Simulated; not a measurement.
# GdPd2Al3, PBE: a self-consistent calculation at fixed positions

Program: an electronic-structure code (development build), plane waves with its own PAW datasets. The cell matches entry 1523411 of the Crystallography Open Database, at 0.965 times its volume per atom.

## Input

Lengths are in Å, energies in eV and positions fractional. Keys for the starting density, mixing and convergence are left out.

```yaml
crystal:
  lattice:
    - [5.32879695, 0.0, 0.0]
    - [-2.66439847, 4.61487809, 0.0]
    - [0.0, 0.0, 4.14463083]
  atoms:
    - { symbol: Gd, position: [0.0, 0.0, 0.0] }
    - { symbol: Pd, position: [0.3333, 0.6667, 0.0] }
    - { symbol: Pd, position: [0.6666, 0.3333, 0.0] }
    - { symbol: Al, position: [0.5, 0.0, 0.5] }
    - { symbol: Al, position: [0.5, 0.5, 0.5] }
    - { symbol: Al, position: [0.0, 0.5, 0.5] }
kpoints:
  mp_grid: { grid: [4, 4, 4], shift: [0.0, 0.0, 0.0] }
magnetization:
  spin_polarized: true
scf:
  occupations: { method: fermi_dirac, width: 0.0345 }
hamiltonian:
  pseudopotentials: { kind: paw }
  xc: pbe
basis:
  ecutwfc: 420
```

## Result

- Free energy: -24895.2493 eV per cell, -4149.2082 eV per atom (its zero depends on the PAW datasets)
- Energy extrapolated to zero smearing: -24895.2400 eV per cell
- Valence electrons: 63
- k-points at the start of the run: 21
- Spin: collinear
- Total spin moment of the cell: about 7.3 μB

Electrons near each atom are the smooth valence density's integral over a sphere (radii in Å: Gd 1.40, Pd 1.40, Al 1.40). The spheres may overlap, only waves up to 11 Å⁻¹ are summed, and the values aren't ionic charges. The spin moments are the program's own, from other spheres that don't overlap.

| Atom | Electrons | Spin moment, μB |
|---|---|---|
| Gd 1 | 15.72 | 7.03 |
| Pd 2 | 17.56 | 0.01 |
| Pd 3 | 17.56 | 0.01 |
| Al 4 | 2.42 | 0.01 |
| Al 5 | 2.42 | 0.01 |
| Al 6 | 2.42 | 0.01 |

Long-wave Fourier components of the smooth valence density, as its integral over the cell times exp(-iG·r), in electrons:

| h k l | d, Å | Re | Im |
|---|---|---|---|
| 0 1 0 | 4.615 | -2.58 | 0.00 |
| 1 0 0 | 4.615 | -2.59 | 0.00 |
| 1 -1 0 | 4.615 | -2.59 | 0.00 |
| 0 0 1 | 4.145 | 37.6 | 0.00 |
| 0 1 1 | 3.084 | -0.68 | 0.00 |
| 0 1 -1 | 3.084 | -0.68 | 0.00 |
| 1 0 1 | 3.084 | -0.69 | 0.00 |
| 1 0 -1 | 3.084 | -0.69 | 0.00 |
| 1 -1 1 | 3.084 | -0.69 | 0.00 |
| 1 -1 -1 | 3.084 | -0.69 | 0.00 |
| 1 1 0 | 2.664 | 30.0 | 0.01 |
| 1 -2 0 | 2.664 | 30.0 | 0.01 |
| 2 -1 0 | 2.664 | 30.0 | 0.01 |
| 0 2 0 | 2.307 | -1.03 | 0.00 |

This state isn't known to be the ground state.
